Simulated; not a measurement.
# C2Cl2H4, PBE: a self-consistent calculation at fixed positions

Program: an electronic-structure code (development build), plane waves with its own PAW datasets. The system is an isolated atom, molecule or cluster in a periodic box.

## Input

Lengths are in Å, energies in eV and positions fractional. Keys for the starting density, mixing and convergence are left out.

```yaml
crystal:
  lattice:
    - [11.600959, 0.0, 0.0]
    - [0.0, 12.214302, 0.0]
    - [0.0, 0.0, 11.831014]
  atoms:
    - { symbol: C, position: [0.48055082, 0.505561353, 0.440872437] }
    - { symbol: C, position: [0.466231207, 0.560253222, 0.555424924] }
    - { symbol: Cl, position: [0.542446382, 0.374036328, 0.454190416] }
    - { symbol: H, position: [0.393811653, 0.499458726, 0.406035544] }
    - { symbol: H, position: [0.535561469, 0.55537303, 0.386153944] }
    - { symbol: H, position: [0.412746084, 0.625963672, 0.55105581] }
    - { symbol: H, position: [0.439186012, 0.501311818, 0.613846056] }
    - { symbol: Cl, position: [0.606188347, 0.610766797, 0.600091534] }
kpoints:
  mp_grid: { grid: [1, 1, 1], shift: [0.0, 0.0, 0.0] }
magnetization:
  spin_polarized: false
scf:
  occupations: { method: fermi_dirac }
  lower_state_search: "off"
hamiltonian:
  pseudopotentials: { kind: paw }
  xc: pbe
basis:
  ecutwfc: 420
```

## Result

- Free energy: -2725.9186 eV per cell, -340.7398 eV per atom (its zero depends on the PAW datasets)
- Energy extrapolated to zero smearing: -2725.9186 eV per cell
- Valence electrons: 26
- k-points at the start of the run: 1
- Spin: not polarised

Electrons near each atom are the smooth valence density's integral over a sphere (radii in Å: C 1.06, Cl 1.28, H 0.66). The spheres may overlap, only waves up to 11 Å⁻¹ are summed, and the values aren't ionic charges.

| Atom | Electrons |
|---|---|
| C 1 | 4.54 |
| C 2 | 4.61 |
| Cl 3 | 6.36 |
| H 4 | 0.88 |
| H 5 | 0.87 |
| H 6 | 0.98 |
| H 7 | 0.93 |
| Cl 8 | 6.31 |

Long-wave Fourier components of the smooth valence density, as its integral over the cell times exp(-iG·r), in electrons:

| h k l | d, Å | Re | Im |
|---|---|---|---|
| 0 1 0 | 12.214 | -20.8 | 2.03 |
| 0 0 1 | 11.831 | -22.2 | 1.78 |
| 1 0 0 | 11.601 | -22.7 | 3.57 |
| 0 1 1 | 8.498 | 13.5 | -2.38 |
| 0 1 -1 | 8.498 | 22.0 | 0.04 |
| 1 1 0 | 8.412 | 17.4 | -3.26 |
| 1 -1 0 | 8.412 | 19.0 | -0.99 |
| 1 0 1 | 8.283 | 17.9 | -3.70 |
| 1 0 -1 | 8.283 | 21.1 | -1.78 |
| 1 1 1 | 6.856 | -10.6 | 1.18 |
| 1 1 -1 | 6.856 | -19.9 | 3.00 |
| 1 -1 1 | 6.856 | -18.3 | 3.23 |
| 1 -1 -1 | 6.856 | -13.8 | -1.08 |
| 0 2 0 | 6.107 | 9.31 | -3.89 |

This state isn't known to be the ground state.
